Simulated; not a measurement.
# Lu2Si4O8Cl2, r2SCAN: a self-consistent calculation at fixed positions

Program: an electronic-structure code (development build), plane waves with its own PAW datasets. The cell is a known structure type with other elements put in, at an estimated volume. It was generated, and needn't be a real material.

## Input

Lengths are in Å, energies in eV and positions fractional. Keys for the starting density, mixing and convergence are left out.

```yaml
crystal:
  lattice:
    - [4.380117, 0.0, 0.0]
    - [2.105154, 6.497505, 0.0]
    - [0.116892, 1.172902, 8.352714]
  atoms:
    - { symbol: Lu, position: [0.21114, 0.03249, 0.22181] }
    - { symbol: Lu, position: [0.78886, 0.96751, 0.77819] }
    - { symbol: Si, position: [0.4408, 0.435, 0.1949] }
    - { symbol: Si, position: [0.5592, 0.565, 0.8051] }
    - { symbol: O, position: [0.8346, 0.8483, 0.0807] }
    - { symbol: O, position: [0.1654, 0.1517, 0.9193] }
    - { symbol: O, position: [0.6331, 0.2357, 0.2106] }
    - { symbol: O, position: [0.3669, 0.7643, 0.7894] }
    - { symbol: O, position: [0.5192, 0.6263, 0.1823] }
    - { symbol: O, position: [0.4808, 0.3737, 0.8177] }
    - { symbol: Si, position: [0.8354, 0.6489, 0.1497] }
    - { symbol: Si, position: [0.1646, 0.3511, 0.8503] }
    - { symbol: O, position: [0.097, 0.4624, 0.1772] }
    - { symbol: O, position: [0.903, 0.5376, 0.8228] }
    - { symbol: Cl, position: [0.8532, 0.7973, 0.4572] }
    - { symbol: Cl, position: [0.1468, 0.2027, 0.5428] }
kpoints:
  mp_grid: { grid: [4, 3, 2], shift: [0.0, 0.0, 0.5] }
magnetization:
  spin_polarized: false
scf:
  occupations: { method: cold, width: 0.112 }
  lower_state_search: "off"
hamiltonian:
  pseudopotentials: { kind: paw }
  xc: r2scan
basis:
  ecutwfc: 500
```

## Result

- Free energy: -38756.1243 eV per cell, -2422.2578 eV per atom (its zero depends on the PAW datasets)
- Energy extrapolated to zero smearing: -38756.1189 eV per cell
- Valence electrons: 128
- k-points at the start of the run: 12
- Spin: not polarised

Electrons near each atom are the smooth valence density's integral over a sphere (radii in Å: Lu 1.40, Si 1.40, O 0.95, Cl 1.28). The spheres may overlap, only waves up to 11 Å⁻¹ are summed, and the values aren't ionic charges.

| Atom | Electrons |
|---|---|
| Lu 1 | 22.57 |
| Lu 2 | 22.57 |
| Si 3 | 9.61 |
| Si 4 | 9.61 |
| O 5 | 6.00 |
| O 6 | 6.00 |
| O 7 | 6.06 |
| O 8 | 6.06 |
| O 9 | 6.28 |
| O 10 | 6.28 |
| Si 11 | 9.43 |
| Si 12 | 9.43 |
| O 13 | 6.30 |
| O 14 | 6.30 |
| Cl 15 | 6.19 |
| Cl 16 | 6.19 |

Long-wave Fourier components of the smooth valence density, as its integral over the cell times exp(-iG·r), in electrons:

| h k l | d, Å | Re | Im |
|---|---|---|---|
| 0 0 1 | 8.353 | 24.8 | 0.00 |
| 0 1 0 | 6.434 | 27.4 | 0.00 |
| 0 1 1 | 5.479 | -7.15 | 0.00 |
| 0 1 -1 | 4.786 | 4.98 | 0.00 |
| 0 0 2 | 4.176 | -49.2 | 0.00 |
| 1 0 0 | 4.165 | 10.4 | 0.00 |
| 1 1 0 | 4.127 | -5.50 | 0.00 |
| 1 1 1 | 3.791 | -25.1 | 0.00 |
| 1 0 -1 | 3.773 | 24.4 | 0.00 |
| 0 1 2 | 3.749 | -17.2 | 0.00 |
| 1 0 1 | 3.683 | -27.1 | 0.00 |
| 1 1 -1 | 3.615 | 26.4 | 0.00 |
| 0 1 -2 | 3.300 | -17.1 | 0.00 |
| 0 2 0 | 3.217 | 22.7 | 0.00 |

This state isn't known to be the ground state.
